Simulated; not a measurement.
# K4CdP2, PBE: a self-consistent calculation at fixed positions

Program: an electronic-structure code (development build), plane waves with its own PAW datasets. The cell is a known structure type with other elements put in, then strained and with its atoms displaced. It was generated, and needn't be a real material.

## Input

Lengths are in Å, energies in eV and positions fractional. Keys for the starting density, mixing and convergence are left out.

```yaml
crystal:
  lattice:
    - [5.625376, -0.025753, -0.068601]
    - [2.789991, 4.864753, 0.014449]
    - [2.698336, 1.700606, 8.799672]
  atoms:
    - { symbol: K, position: [0.787985, 0.777602, 0.639351] }
    - { symbol: K, position: [0.208166, 0.209961, 0.37418] }
    - { symbol: K, position: [0.63664, 0.59629, 0.155204] }
    - { symbol: K, position: [0.379916, 0.38189, 0.856738] }
    - { symbol: Cd, position: [0.999001, 0.988722, 0.999665] }
    - { symbol: P, position: [0.903824, 0.922564, 0.266096] }
    - { symbol: P, position: [0.106267, 0.05445, 0.751884] }
kpoints:
  mp_grid: { grid: [4, 4, 2], shift: [0.5, 0.0, 0.5] }
magnetization:
  spin_polarized: false
scf:
  occupations: { method: fermi_dirac }
  lower_state_search: "off"
hamiltonian:
  pseudopotentials: { kind: paw }
  xc: pbe
basis:
  ecutwfc: 420
```

## Result

- Free energy: -15919.1302 eV per cell, -2274.1615 eV per atom (its zero depends on the PAW datasets)
- Energy extrapolated to zero smearing: -15919.1300 eV per cell
- Valence electrons: 66
- k-points at the start of the run: 16
- Spin: not polarised

Electrons near each atom are the smooth valence density's integral over a sphere (radii in Å: K 1.40, Cd 1.40, P 1.39). The spheres may overlap, only waves up to 11 Å⁻¹ are summed, and the values aren't ionic charges.

| Atom | Electrons |
|---|---|
| K 1 | 7.84 |
| K 2 | 7.84 |
| K 3 | 7.85 |
| K 4 | 7.85 |
| Cd 5 | 19.11 |
| P 6 | 4.41 |
| P 7 | 4.58 |

Long-wave Fourier components of the smooth valence density, as its integral over the cell times exp(-iG·r), in electrons:

| h k l | d, Å | Re | Im |
|---|---|---|---|
| 0 0 1 | 8.815 | 17.2 | 0.14 |
| 1 0 0 | 4.836 | 16.8 | 0.45 |
| 0 1 0 | 4.779 | 15.7 | 1.06 |
| 1 1 1 | 4.764 | 16.4 | 1.48 |
| 0 1 1 | 4.605 | 8.04 | 1.31 |
| 1 1 0 | 4.572 | 9.24 | 0.82 |
| 1 0 1 | 4.542 | 10.9 | -0.04 |
| 0 0 2 | 4.407 | 4.22 | 1.26 |
| 1 0 -1 | 3.991 | 6.36 | 0.51 |
| 1 1 2 | 3.892 | 6.66 | 1.98 |
| 0 1 -1 | 3.888 | 8.27 | 0.05 |
| 0 1 2 | 3.621 | 30.9 | 0.75 |
| 1 1 -1 | 3.596 | 31.1 | 2.23 |
| 1 0 2 | 3.537 | 31.7 | -1.32 |

This state isn't known to be the ground state.
